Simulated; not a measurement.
# Ag3BO3, PBE +U: a self-consistent calculation at fixed positions

Program: an electronic-structure code (development build), plane waves with its own PAW datasets. The cell is strained, with displaced atoms. It was generated, and needn't be a real material.

## Input

Lengths are in Å, energies in eV and positions fractional. Keys for the starting density, mixing and convergence are left out.

```yaml
crystal:
  lattice:
    - [4.935109, 2.873266, 1.159056]
    - [-4.925003, 2.912139, 1.016484]
    - [0.038718, -5.801609, 1.128749]
  atoms:
    - { symbol: Ag, position: [0.533549, 0.55761, 0.042133] }
    - { symbol: Ag, position: [0.031773, 0.559001, 0.516666] }
    - { symbol: Ag, position: [0.492463, 0.996504, 0.507702] }
    - { symbol: B, position: [0.013527, 0.993613, 0.003502] }
    - { symbol: O, position: [0.878297, 0.140948, 0.008649] }
    - { symbol: O, position: [0.968564, 0.8722, 0.136362] }
    - { symbol: O, position: [0.164139, 0.019222, 0.878689] }
kpoints:
  mp_grid: { grid: [6, 6, 6], shift: [0.5, 0.0, 0.0] }
magnetization:
  spin_polarized: false
scf:
  occupations: { method: fermi_dirac }
  lower_state_search: "off"
hamiltonian:
  pseudopotentials: { kind: paw }
  xc: pbe
  hubbard:
    projectors: all-electron-ortho-atomic
    sites: [{ species: Ag, l: d, u_eff: 1.81 }]
basis:
  ecutwfc: 420
```

## Result

- Free energy: -24626.8484 eV per cell, -3518.1212 eV per atom (its zero depends on the PAW datasets)
- Energy extrapolated to zero smearing: -24626.8401 eV per cell
- Valence electrons: 78
- k-points at the start of the run: 108
- Spin: not polarised

Electrons near each atom are the smooth valence density's integral over a sphere (radii in Å: Ag 1.40, B 1.15, O 0.95). The spheres may overlap, only waves up to 11 Å⁻¹ are summed, and the values aren't ionic charges.

| Atom | Electrons |
|---|---|
| Ag 1 | 18.15 |
| Ag 2 | 18.23 |
| Ag 3 | 17.97 |
| B 4 | 5.56 |
| O 5 | 5.81 |
| O 6 | 5.92 |
| O 7 | 5.88 |

Eigenvalues of the Hubbard occupation matrices (for one spin):

- Ag 1 4d: 0.94 0.99 0.99 1.00 1.00
- Ag 2 4d: 0.91 0.99 0.99 1.00 1.00
- Ag 3 4d: 0.96 0.99 0.99 1.00 1.00

Long-wave Fourier components of the smooth valence density, as its integral over the cell times exp(-iG·r), in electrons:

| h k l | d, Å | Re | Im |
|---|---|---|---|
| 0 1 -1 | 5.013 | -7.89 | -6.49 |
| 1 0 -1 | 4.980 | -8.83 | 5.48 |
| 1 -1 0 | 4.928 | -6.66 | -2.89 |
| 1 0 0 | 3.103 | -1.52 | -0.43 |
| 0 0 1 | 3.098 | -1.16 | -1.99 |
| 0 1 0 | 3.053 | 0.65 | 8.72 |
| 1 1 -2 | 2.898 | -13.8 | 1.59 |
| 1 -2 1 | 2.868 | -11.5 | -9.73 |
| 2 -1 -1 | 2.849 | -14.2 | -0.48 |
| 1 -1 1 | 2.659 | 39.8 | -1.54 |
| 1 1 -1 | 2.618 | 34.7 | -7.41 |
| 1 -1 -1 | 2.588 | 36.2 | 9.32 |
| 0 2 -2 | 2.506 | 26.8 | -14.4 |
| 2 0 -2 | 2.490 | 27.2 | 10.0 |

This state isn't known to be the ground state.
